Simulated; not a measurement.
# Sr2Be2O8, a composed functional: a self-consistent calculation at fixed positions

Program: an electronic-structure code (development build), plane waves with its own PAW datasets. The cell is a known structure type with other elements put in, then strained and with its atoms displaced. It was generated, and needn't be a real material.

## Input

Lengths are in Å, energies in eV and positions fractional. Keys for the starting density, mixing and convergence are left out.

```yaml
crystal:
  lattice:
    - [0.018327, 4.631432, -0.055206]
    - [4.823043, 0.018327, -0.231655]
    - [2.696713, 2.39066, -5.953167]
  atoms:
    - { symbol: Sr, position: [0.839698, 0.605139, 0.773862] }
    - { symbol: Sr, position: [0.157645, 0.382565, 0.240421] }
    - { symbol: Be, position: [0.378348, 0.119266, 0.734815] }
    - { symbol: Be, position: [0.633664, 0.909999, 0.255131] }
    - { symbol: O, position: [0.169037, 0.330891, 0.896403] }
    - { symbol: O, position: [0.785, 0.932502, 0.423792] }
    - { symbol: O, position: [0.400483, 0.834383, 0.913809] }
    - { symbol: O, position: [0.287371, 0.702144, 0.414089] }
    - { symbol: O, position: [0.880446, 0.712364, 0.08772] }
    - { symbol: O, position: [0.267563, 0.065049, 0.568223] }
    - { symbol: O, position: [0.551883, 0.189207, 0.116189] }
    - { symbol: O, position: [0.695966, 0.340246, 0.614648] }
kpoints:
  mp_grid: { grid: [4, 4, 3], shift: [0.0, 0.5, 0.5] }
magnetization:
  spin_polarized: false
scf:
  occupations: { method: fermi_dirac }
  lower_state_search: "off"
hamiltonian:
  pseudopotentials: { kind: paw }
  xc:
    exchange: { pbe: { weight: 1.0, kappa: 0.856, mu: 0.1447 } }
    correlation: { pbe: { weight: 1.0, beta: 0.0813 } }
basis:
  ecutwfc: 420
```

## Result

- Free energy: -11646.3882 eV per cell, -970.5323 eV per atom (its zero depends on the PAW datasets)
- Energy extrapolated to zero smearing: -11646.1504 eV per cell
- Valence electrons: 72
- k-points at the start of the run: 24
- Spin: not polarised

Electrons near each atom are the smooth valence density's integral over a sphere (radii in Å: Sr 1.40, Be 1.31, O 0.95). The spheres may overlap, only waves up to 11 Å⁻¹ are summed, and the values aren't ionic charges.

| Atom | Electrons |
|---|---|
| Sr 1 | 8.45 |
| Sr 2 | 8.52 |
| Be 3 | 5.52 |
| Be 4 | 5.00 |
| O 5 | 5.42 |
| O 6 | 5.47 |
| O 7 | 5.55 |
| O 8 | 5.41 |
| O 9 | 5.40 |
| O 10 | 5.49 |
| O 11 | 5.66 |
| O 12 | 5.49 |

Long-wave Fourier components of the smooth valence density, as its integral over the cell times exp(-iG·r), in electrons:

| h k l | d, Å | Re | Im |
|---|---|---|---|
| 0 0 1 | 5.789 | 0.60 | 0.10 |
| 0 1 1 | 4.597 | -6.03 | -2.20 |
| 1 0 1 | 4.333 | -3.06 | -1.38 |
| 0 1 0 | 4.297 | -2.49 | 0.20 |
| 1 0 0 | 4.266 | 0.49 | -2.49 |
| 1 1 1 | 3.345 | 2.58 | 1.57 |
| 1 -1 0 | 3.325 | -4.18 | -3.91 |
| 0 1 2 | 3.160 | -1.02 | 4.07 |
| 1 1 2 | 3.006 | 11.3 | -0.82 |
| 1 0 2 | 2.998 | 4.58 | -0.05 |
| 1 -1 -1 | 2.947 | -9.64 | 0.38 |
| 1 0 -1 | 2.932 | 2.27 | 0.06 |
| 0 0 2 | 2.894 | 3.67 | 0.29 |
| 0 1 -1 | 2.878 | -5.08 | 2.16 |

This state isn't known to be the ground state.
